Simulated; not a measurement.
# I2Si2, PBE: a self-consistent calculation at fixed positions

Program: an electronic-structure code (development build), plane waves with its own PAW datasets. The cell is a known structure type with other elements put in, at an estimated volume. It was generated, and needn't be a real material.

## Input

Lengths are in Å, energies in eV and positions fractional. Keys for the starting density, mixing and convergence are left out.

```yaml
crystal:
  lattice:
    - [3.65155, 0.0, 0.0]
    - [-1.825775, 3.162338, 0.0]
    - [0.0, 0.0, 9.02572]
  atoms:
    - { symbol: I, position: [0.3333, 0.6667, 0.25] }
    - { symbol: I, position: [0.6666, 0.3333, 0.75] }
    - { symbol: Si, position: [0.0, 0.0, 0.0] }
    - { symbol: Si, position: [0.0, 0.0, 0.5] }
kpoints:
  mp_grid: { grid: [6, 6, 2], shift: [0.0, 0.0, 0.0] }
magnetization:
  spin_polarized: false
scf:
  occupations: { method: fermi_dirac }
  lower_state_search: "off"
hamiltonian:
  pseudopotentials: { kind: paw }
  xc: pbe
basis:
  ecutwfc: 420
```

## Result

- Free energy: -16294.4224 eV per cell, -4073.6056 eV per atom (its zero depends on the PAW datasets)
- Energy extrapolated to zero smearing: -16294.3873 eV per cell
- Valence electrons: 42
- k-points at the start of the run: 26
- Spin: not polarised

Electrons near each atom are the smooth valence density's integral over a sphere (radii in Å: I 1.40, Si 1.40). The spheres may overlap, only waves up to 11 Å⁻¹ are summed, and the values aren't ionic charges.

| Atom | Electrons |
|---|---|
| I 1 | 15.06 |
| I 2 | 15.06 |
| Si 3 | 2.72 |
| Si 4 | 2.72 |

Long-wave Fourier components of the smooth valence density, as its integral over the cell times exp(-iG·r), in electrons:

| h k l | d, Å | Re | Im |
|---|---|---|---|
| 0 0 2 | 4.513 | -22.0 | 0.00 |
| 0 1 0 | 3.162 | -8.29 | 0.00 |
| 1 0 0 | 3.162 | -8.30 | 0.00 |
| 1 -1 0 | 3.162 | -8.30 | 0.00 |
| 0 1 1 | 2.985 | 17.4 | 0.00 |
| 0 1 -1 | 2.985 | -17.4 | 0.00 |
| 1 0 1 | 2.985 | -17.4 | -0.01 |
| 1 0 -1 | 2.985 | 17.4 | 0.01 |
| 1 -1 1 | 2.985 | 17.4 | 0.01 |
| 1 -1 -1 | 2.985 | -17.4 | -0.01 |
| 0 1 2 | 2.590 | 9.85 | 0.00 |
| 0 1 -2 | 2.590 | 9.85 | 0.00 |
| 1 0 2 | 2.590 | 9.86 | 0.00 |
| 1 0 -2 | 2.590 | 9.86 | 0.00 |

This state isn't known to be the ground state.
